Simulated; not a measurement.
# CH4, PBE: a self-consistent calculation at fixed positions

Program: an electronic-structure code (development build), plane waves with its own PAW datasets. The system is an isolated atom, molecule or cluster in a periodic box.

## Input

Lengths are in Å, energies in eV and positions fractional. Keys for the starting density, mixing and convergence are left out.

```yaml
crystal:
  lattice:
    - [9.635865, 0.0, 0.0]
    - [0.0, 9.592552, 0.0]
    - [0.0, 0.0, 9.574033]
  atoms:
    - { symbol: C, position: [0.492320069, 0.516442573, 0.469362096] }
    - { symbol: H, position: [0.517902066, 0.414949632, 0.460510342] }
    - { symbol: H, position: [0.413084437, 0.544732274, 0.415752233] }
    - { symbol: H, position: [0.586915563, 0.585050368, 0.445591939] }
    - { symbol: H, position: [0.471732836, 0.534552018, 0.584247767] }
kpoints:
  mp_grid: { grid: [1, 1, 1], shift: [0.0, 0.0, 0.0] }
magnetization:
  spin_polarized: false
scf:
  occupations: { method: fermi_dirac }
  lower_state_search: "off"
hamiltonian:
  pseudopotentials: { kind: paw }
  xc: pbe
total_charge: 1
basis:
  ecutwfc: 420
```

## Result

- Free energy: -303.3607 eV per cell, -60.6721 eV per atom (its zero depends on the PAW datasets)
- Energy extrapolated to zero smearing: -303.2544 eV per cell
- Valence electrons: 7
- k-points at the start of the run: 1
- Spin: not polarised

Electrons near each atom are the smooth valence density's integral over a sphere (radii in Å: C 1.06, H 0.66). The spheres may overlap, only waves up to 11 Å⁻¹ are summed, and the values aren't ionic charges.

| Atom | Electrons |
|---|---|
| C 1 | 4.52 |
| H 2 | 0.93 |
| H 3 | 1.03 |
| H 4 | 0.67 |
| H 5 | 0.68 |

Long-wave Fourier components of the smooth valence density, as its integral over the cell times exp(-iG·r), in electrons:

| h k l | d, Å | Re | Im |
|---|---|---|---|
| 1 0 0 | 9.636 | -6.49 | -0.27 |
| 0 1 0 | 9.593 | -6.44 | 0.72 |
| 0 0 1 | 9.574 | -6.40 | -1.19 |
| 1 1 0 | 6.798 | 6.01 | -0.33 |
| 1 -1 0 | 6.798 | 5.95 | 0.91 |
| 1 0 1 | 6.792 | 5.87 | 1.27 |
| 1 0 -1 | 6.792 | 6.00 | -0.86 |
| 0 1 1 | 6.776 | 6.01 | 0.45 |
| 0 1 -1 | 6.776 | 5.76 | -1.71 |
| 1 1 1 | 5.543 | -5.52 | -0.66 |
| 1 1 -1 | 5.543 | -5.47 | 1.28 |
| 1 -1 1 | 5.543 | -5.28 | -1.73 |
| 1 -1 -1 | 5.543 | -5.62 | 0.19 |
| 2 0 0 | 4.818 | 5.17 | 0.46 |

This state isn't known to be the ground state.
